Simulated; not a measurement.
# Cs2NaVCl6, LDA with spin-orbit coupling: a self-consistent calculation at fixed positions

Program: an electronic-structure code (development build), plane waves with its own PAW datasets. The cell matches entry 4514492 of the Crystallography Open Database, at 1.007 times its volume per atom.

## Input

Lengths are in Å, energies in eV and positions fractional. Keys for the starting density, mixing and convergence are left out.

```yaml
crystal:
  lattice:
    - [0.0, 5.186127, 5.186127]
    - [5.186127, 0.0, 5.186127]
    - [5.186127, 5.186127, 0.0]
  atoms:
    - { symbol: Cs, position: [0.25, 0.25, 0.25] }
    - { symbol: Cs, position: [0.75, 0.75, 0.75] }
    - { symbol: Na, position: [0.5, 0.5, 0.5] }
    - { symbol: V, position: [0.0, 0.0, 0.0] }
    - { symbol: Cl, position: [0.23135, 0.76865, 0.76865] }
    - { symbol: Cl, position: [0.76865, 0.23135, 0.76865] }
    - { symbol: Cl, position: [0.76865, 0.23135, 0.23135] }
    - { symbol: Cl, position: [0.23135, 0.76865, 0.23135] }
    - { symbol: Cl, position: [0.76865, 0.76865, 0.23135] }
    - { symbol: Cl, position: [0.23135, 0.23135, 0.76865] }
kpoints:
  mp_grid: { grid: [3, 3, 3], shift: [0.0, 0.0, 0.0] }
magnetization:
  noncollinear: true
  spin_orbit: true
scf:
  occupations: { method: fermi_dirac }
hamiltonian:
  pseudopotentials: { kind: paw_fr }
  xc: lda
basis:
  ecutwfc: 420
```

## Result

- Free energy: -21626.0271 eV per cell, -2162.6027 eV per atom (its zero depends on the PAW datasets)
- Energy extrapolated to zero smearing: -21625.8494 eV per cell
- Valence electrons: 82
- k-points at the start of the run: 4
- Spin: spinor wavefunctions, with every site's spin moment under 0.01 μB

Electrons near each atom are the smooth valence density's integral over a sphere (radii in Å: Cs 1.40, Na 1.40, V 1.40, Cl 1.28). The spheres may overlap, only waves up to 11 Å⁻¹ are summed, and the values aren't ionic charges.

| Atom | Electrons |
|---|---|
| Cs 1 | 6.66 |
| Cs 2 | 6.66 |
| Na 3 | 8.26 |
| V 4 | 12.11 |
| Cl 5 | 6.19 |
| Cl 6 | 6.19 |
| Cl 7 | 6.19 |
| Cl 8 | 6.19 |
| Cl 9 | 6.19 |
| Cl 10 | 6.19 |

Long-wave Fourier components of the smooth valence density, as its integral over the cell times exp(-iG·r), in electrons:

| h k l | d, Å | Re | Im |
|---|---|---|---|
| 0 0 1 | 5.988 | 7.40 | 0.00 |
| 0 1 0 | 5.988 | 7.40 | 0.00 |
| 1 0 0 | 5.988 | 7.40 | 0.00 |
| 1 1 1 | 5.988 | 7.40 | 0.00 |
| 0 1 1 | 5.186 | 18.2 | 0.00 |
| 1 0 1 | 5.186 | 18.2 | 0.00 |
| 1 1 0 | 5.186 | 18.2 | 0.00 |
| 0 1 -1 | 3.667 | 16.3 | 0.00 |
| 1 0 -1 | 3.667 | 16.3 | 0.00 |
| 1 1 2 | 3.667 | 16.3 | 0.00 |
| 1 2 1 | 3.667 | 16.3 | 0.00 |
| 1 -1 0 | 3.667 | 16.3 | 0.00 |
| 2 1 1 | 3.667 | 16.3 | 0.00 |
| 0 1 2 | 3.127 | 0.89 | 0.00 |

A later search on this cell and these settings reached a lower state, so the state above isn't the ground state.
